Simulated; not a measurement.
# Te2Cr2, PBEsol: a self-consistent calculation at fixed positions

Program: an electronic-structure code (development build), plane waves with its own PAW datasets. The cell is a known structure type with other elements put in, at an estimated volume. It was generated, and needn't be a real material.

## Input

Lengths are in Å, energies in eV and positions fractional. Keys for the starting density, mixing and convergence are left out.

```yaml
crystal:
  lattice:
    - [0.0, 5.818892, 5.818892]
    - [2.909446, 0.0, 2.909446]
    - [2.909446, 2.909446, 0.0]
  atoms:
    - { symbol: Te, position: [0.125, 0.25, 0.25] }
    - { symbol: Cr, position: [0.0, 0.0, 0.0], spin: 1.93, spin_axis: [0.0, 0.0, 1.0] }
    - { symbol: Te, position: [0.625, 0.25, 0.25] }
    - { symbol: Cr, position: [0.5, 0.0, 0.0], spin: 1.93, spin_axis: [1.0, 0.0, 0.0] }
kpoints:
  mp_grid: { grid: [3, 5, 5], shift: [0.5, 0.5, 0.5] }
magnetization:
  noncollinear: true
  spin_orbit: false
scf:
  occupations: { method: fermi_dirac }
hamiltonian:
  pseudopotentials: { kind: paw }
  xc: pbesol
basis:
  ecutwfc: 420
```

## Result

The moments were held by a constraint that the input above leaves out: spin_locking {"lock_directions": true}.

- Free energy: -20499.6465 eV per cell, -5124.9116 eV per atom (its zero depends on the PAW datasets)
- Energy extrapolated to zero smearing: -20499.6016 eV per cell
- Valence electrons: 60
- k-points at the start of the run: 24
- Spin: spinor wavefunctions
- Total spin moment of the cell: about (3.6, 0.0, 3.6) μB

Electrons near each atom are the smooth valence density's integral over a sphere (radii in Å: Te 1.40, Cr 1.40). The spheres may overlap, only waves up to 11 Å⁻¹ are summed, and the values aren't ionic charges. The spin moments are the program's own, under a smooth weight round each atom that overlaps its neighbours', so an atom can show some of a neighbour's spin and they needn't add up to the total.

| Atom | Electrons | Spin moment (x, y, z), μB |
|---|---|---|
| Te 1 | 14.43 | 0.00, 0.00, 0.01 |
| Cr 2 | 13.42 | 0.01, 0.00, 2.99 |
| Te 3 | 14.43 | 0.01, 0.00, 0.00 |
| Cr 4 | 13.42 | 2.99, 0.00, 0.01 |

Long-wave Fourier components of the smooth valence density, as its integral over the cell times exp(-iG·r), in electrons:

| h k l | d, Å | Re | Im |
|---|---|---|---|
| 0 1 0 | 3.360 | 20.1 | -20.6 |
| 2 0 0 | 3.360 | 20.1 | -20.6 |
| 0 0 1 | 3.360 | 20.1 | -20.6 |
| 2 1 1 | 3.360 | 20.1 | 20.6 |
| 0 1 1 | 2.909 | 0.10 | 0.01 |
| 2 0 1 | 2.909 | 0.10 | -0.01 |
| 2 1 0 | 2.909 | 0.10 | -0.01 |
| 0 1 -1 | 2.057 | 26.2 | 0.00 |
| 2 0 -1 | 2.057 | 26.2 | 0.00 |
| 2 1 2 | 2.057 | 26.2 | 0.00 |
| 2 2 1 | 2.057 | 26.2 | 0.00 |
| 2 -1 0 | 2.057 | 26.2 | 0.00 |
| 4 1 1 | 2.057 | 26.2 | 0.00 |
| 0 2 1 | 1.754 | 11.4 | 9.79 |
